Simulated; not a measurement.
# Ag2Se4Al2, PBE: a self-consistent calculation at fixed positions

Program: an electronic-structure code (development build), plane waves with its own PAW datasets. The cell is strained, with displaced atoms. It was generated, and needn't be a real material.

## Input

Lengths are in Å, energies in eV and positions fractional. Keys for the starting density, mixing and convergence are left out.

```yaml
crystal:
  lattice:
    - [0.016486, 5.889118, 0.008106]
    - [5.905012, 0.016486, -0.050471]
    - [3.006296, 2.945487, -5.33918]
  atoms:
    - { symbol: Ag, position: [0.045444, 0.997476, 0.991456] }
    - { symbol: Ag, position: [0.766601, 0.253543, 0.492393] }
    - { symbol: Se, position: [0.357908, 0.38604, 0.765305] }
    - { symbol: Se, position: [0.604655, 0.123848, 0.258812] }
    - { symbol: Se, position: [0.881805, 0.853013, 0.777884] }
    - { symbol: Se, position: [0.150353, 0.643732, 0.229953] }
    - { symbol: Al, position: [0.517489, 0.476583, 0.002019] }
    - { symbol: Al, position: [0.250743, 0.784201, 0.505445] }
kpoints:
  mp_grid: { grid: [4, 4, 4], shift: [0.5, 0.0, 0.5] }
magnetization:
  spin_polarized: false
scf:
  occupations: { method: fermi_dirac }
  lower_state_search: "off"
hamiltonian:
  pseudopotentials: { kind: paw }
  xc: pbe
basis:
  ecutwfc: 420
```

## Result

- Free energy: -38135.8714 eV per cell, -4766.9839 eV per atom (its zero depends on the PAW datasets)
- Energy extrapolated to zero smearing: -38135.8714 eV per cell
- Valence electrons: 108
- k-points at the start of the run: 32
- Spin: not polarised

Electrons near each atom are the smooth valence density's integral over a sphere (radii in Å: Ag 1.40, Se 1.40, Al 1.40). The spheres may overlap, only waves up to 11 Å⁻¹ are summed, and the values aren't ionic charges.

| Atom | Electrons |
|---|---|
| Ag 1 | 18.42 |
| Ag 2 | 18.16 |
| Se 3 | 15.27 |
| Se 4 | 15.31 |
| Se 5 | 15.26 |
| Se 6 | 15.29 |
| Al 7 | 2.24 |
| Al 8 | 2.26 |

Long-wave Fourier components of the smooth valence density, as the integral over the cell of the density times exp(-iG·r), in electrons:

| h k l | d, Å | Re | Im |
|---|---|---|---|
| 0 0 1 | 5.317 | 4.72 | -0.03 |
| 0 1 1 | 5.200 | 12.0 | 15.2 |
| 1 0 0 | 5.158 | 14.4 | 6.00 |
| 1 0 1 | 5.146 | 14.8 | -15.3 |
| 0 1 0 | 5.125 | 13.8 | -11.6 |
| 1 1 1 | 4.181 | -0.44 | -0.85 |
| 1 -1 0 | 4.158 | -0.99 | -4.85 |
| 1 1 2 | 3.303 | 23.3 | -48.6 |
| 1 -1 -1 | 3.298 | 30.3 | -51.9 |
| 1 1 0 | 3.271 | 27.5 | 40.0 |
| 1 -1 1 | 3.253 | 28.8 | 41.3 |
| 0 1 2 | 3.062 | 15.4 | -9.48 |
| 1 0 -1 | 3.041 | 12.6 | -20.9 |
| 1 0 2 | 3.033 | 9.93 | 12.4 |

This state isn't known to be the ground state.
